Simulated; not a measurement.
# Cr2Ca4F8, PBE: a self-consistent calculation at fixed positions

Program: an electronic-structure code (development build), plane waves with its own PAW datasets. The cell is a known structure type with other elements put in, at an estimated volume. It was generated, and needn't be a real material.

## Input

Lengths are in Å, energies in eV and positions fractional. Keys for the starting density, mixing and convergence are left out.

```yaml
crystal:
  lattice:
    - [3.442324, 0.0, 0.0]
    - [0.0, 9.818025, 0.0]
    - [-0.289606, 0.0, 5.817393]
  atoms:
    - { symbol: Cr, position: [0.0, 0.0, 0.0] }
    - { symbol: Cr, position: [0.0, 0.5, 0.5] }
    - { symbol: Ca, position: [0.5128, 0.1826, 0.4272] }
    - { symbol: Ca, position: [0.4872, 0.6826, 0.0728] }
    - { symbol: Ca, position: [0.4872, 0.8174, 0.5728] }
    - { symbol: Ca, position: [0.5128, 0.3174, 0.9272] }
    - { symbol: F, position: [0.5627, 0.4507, 0.2619] }
    - { symbol: F, position: [0.4373, 0.9507, 0.2381] }
    - { symbol: F, position: [0.4373, 0.5493, 0.7381] }
    - { symbol: F, position: [0.5627, 0.0493, 0.7619] }
    - { symbol: F, position: [0.0061, 0.1922, 0.1367] }
    - { symbol: F, position: [0.9939, 0.6922, 0.3633] }
    - { symbol: F, position: [0.9939, 0.8078, 0.8633] }
    - { symbol: F, position: [0.0061, 0.3078, 0.6367] }
kpoints:
  mp_grid: { grid: [5, 2, 3], shift: [0.5, 0.5, 0.0] }
magnetization:
  spin_polarized: false
scf:
  occupations: { method: fermi_dirac }
  lower_state_search: "off"
hamiltonian:
  pseudopotentials: { kind: paw }
  xc: pbe
basis:
  ecutwfc: 420
```

## Result

- Free energy: -20496.6114 eV per cell, -1464.0437 eV per atom (its zero depends on the PAW datasets)
- Energy extrapolated to zero smearing: -20496.3150 eV per cell
- Valence electrons: 124
- k-points at the start of the run: 8
- Spin: not polarised

Electrons near each atom are the smooth valence density's integral over a sphere (radii in Å: Cr 1.40, Ca 1.40, F 0.96). The spheres may overlap, only waves up to 11 Å⁻¹ are summed, and the values aren't ionic charges.

| Atom | Electrons |
|---|---|
| Cr 1 | 13.42 |
| Cr 2 | 13.42 |
| Ca 3 | 8.51 |
| Ca 4 | 8.51 |
| Ca 5 | 8.51 |
| Ca 6 | 8.51 |
| F 7 | 6.71 |
| F 8 | 6.71 |
| F 9 | 6.71 |
| F 10 | 6.71 |
| F 11 | 6.74 |
| F 12 | 6.74 |
| F 13 | 6.74 |
| F 14 | 6.74 |

Long-wave Fourier components of the smooth valence density, as its integral over the cell times exp(-iG·r), in electrons:

| h k l | d, Å | Re | Im |
|---|---|---|---|
| 0 1 1 | 5.005 | 20.1 | 0.00 |
| 0 1 -1 | 5.005 | 20.1 | 0.00 |
| 0 2 0 | 4.909 | 5.52 | 0.00 |
| 0 2 1 | 3.752 | -6.74 | 0.00 |
| 0 2 -1 | 3.752 | 6.74 | 0.00 |
| 1 0 0 | 3.438 | -2.42 | 0.00 |
| 1 1 0 | 3.245 | 3.56 | 0.00 |
| 1 -1 0 | 3.245 | -3.56 | 0.00 |
| 0 0 2 | 2.909 | 7.51 | 0.00 |
| 1 1 -1 | 2.892 | 37.6 | 0.00 |
| 1 -1 -1 | 2.892 | 37.6 | 0.00 |
| 0 3 1 | 2.852 | 25.3 | 0.00 |
| 0 3 -1 | 2.852 | 25.3 | 0.00 |
| 1 2 0 | 2.816 | 0.62 | 0.00 |

This state isn't known to be the ground state.
